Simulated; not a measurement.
# Ni2O2Cl2, PBE: a self-consistent calculation at fixed positions

Program: an electronic-structure code (development build), plane waves with its own PAW datasets. The cell is a known structure type with other elements put in, at an estimated volume. It was generated, and needn't be a real material.

## Input

Lengths are in Å, energies in eV and positions fractional. Keys for the starting density, mixing and convergence are left out.

```yaml
crystal:
  lattice:
    - [3.470792, 0.0, 0.0]
    - [0.0, 3.470792, 0.0]
    - [0.0, 0.0, 5.866466]
  atoms:
    - { symbol: Ni, position: [0.0, 0.5, 0.18] }
    - { symbol: Ni, position: [0.5, 0.0, 0.82] }
    - { symbol: O, position: [0.0, 0.0, 0.0] }
    - { symbol: O, position: [0.5, 0.5, 0.0] }
    - { symbol: Cl, position: [0.0, 0.5, 0.64] }
    - { symbol: Cl, position: [0.5, 0.0, 0.36] }
kpoints:
  mp_grid: { grid: [5, 5, 3], shift: [0.5, 0.5, 0.5] }
magnetization:
  spin_polarized: false
scf:
  occupations: { method: fermi_dirac }
  lower_state_search: "off"
hamiltonian:
  pseudopotentials: { kind: paw }
  xc: pbe
basis:
  ecutwfc: 420
```

## Result

- Free energy: -14968.1487 eV per cell, -2494.6914 eV per atom (its zero depends on the PAW datasets)
- Energy extrapolated to zero smearing: -14968.0117 eV per cell
- Valence electrons: 62
- k-points at the start of the run: 12
- Spin: not polarised

Electrons near each atom are the smooth valence density's integral over a sphere (radii in Å: Ni 1.38, O 0.95, Cl 1.28). The spheres may overlap, only waves up to 11 Å⁻¹ are summed, and the values aren't ionic charges.

| Atom | Electrons |
|---|---|
| Ni 1 | 17.57 |
| Ni 2 | 17.57 |
| O 3 | 5.53 |
| O 4 | 5.53 |
| Cl 5 | 6.20 |
| Cl 6 | 6.20 |

Long-wave Fourier components of the smooth valence density, as its integral over the cell times exp(-iG·r), in electrons:

| h k l | d, Å | Re | Im |
|---|---|---|---|
| 0 0 1 | 5.867 | 17.6 | 0.00 |
| 0 1 1 | 2.987 | 0.00 | 19.0 |
| 0 1 -1 | 2.987 | 0.00 | -19.0 |
| 1 0 1 | 2.987 | 0.00 | -19.0 |
| 1 0 -1 | 2.987 | 0.00 | 19.0 |
| 0 0 2 | 2.933 | -9.58 | 0.00 |
| 1 1 0 | 2.454 | -21.6 | 0.00 |
| 1 -1 0 | 2.454 | -21.6 | 0.00 |
| 1 1 1 | 2.264 | -0.33 | 0.00 |
| 1 1 -1 | 2.264 | -0.33 | 0.00 |
| 1 -1 1 | 2.264 | -0.33 | 0.00 |
| 1 -1 -1 | 2.264 | -0.33 | 0.00 |
| 0 1 2 | 2.240 | 0.00 | 21.5 |
| 0 1 -2 | 2.240 | 0.00 | -21.5 |

This state isn't known to be the ground state.
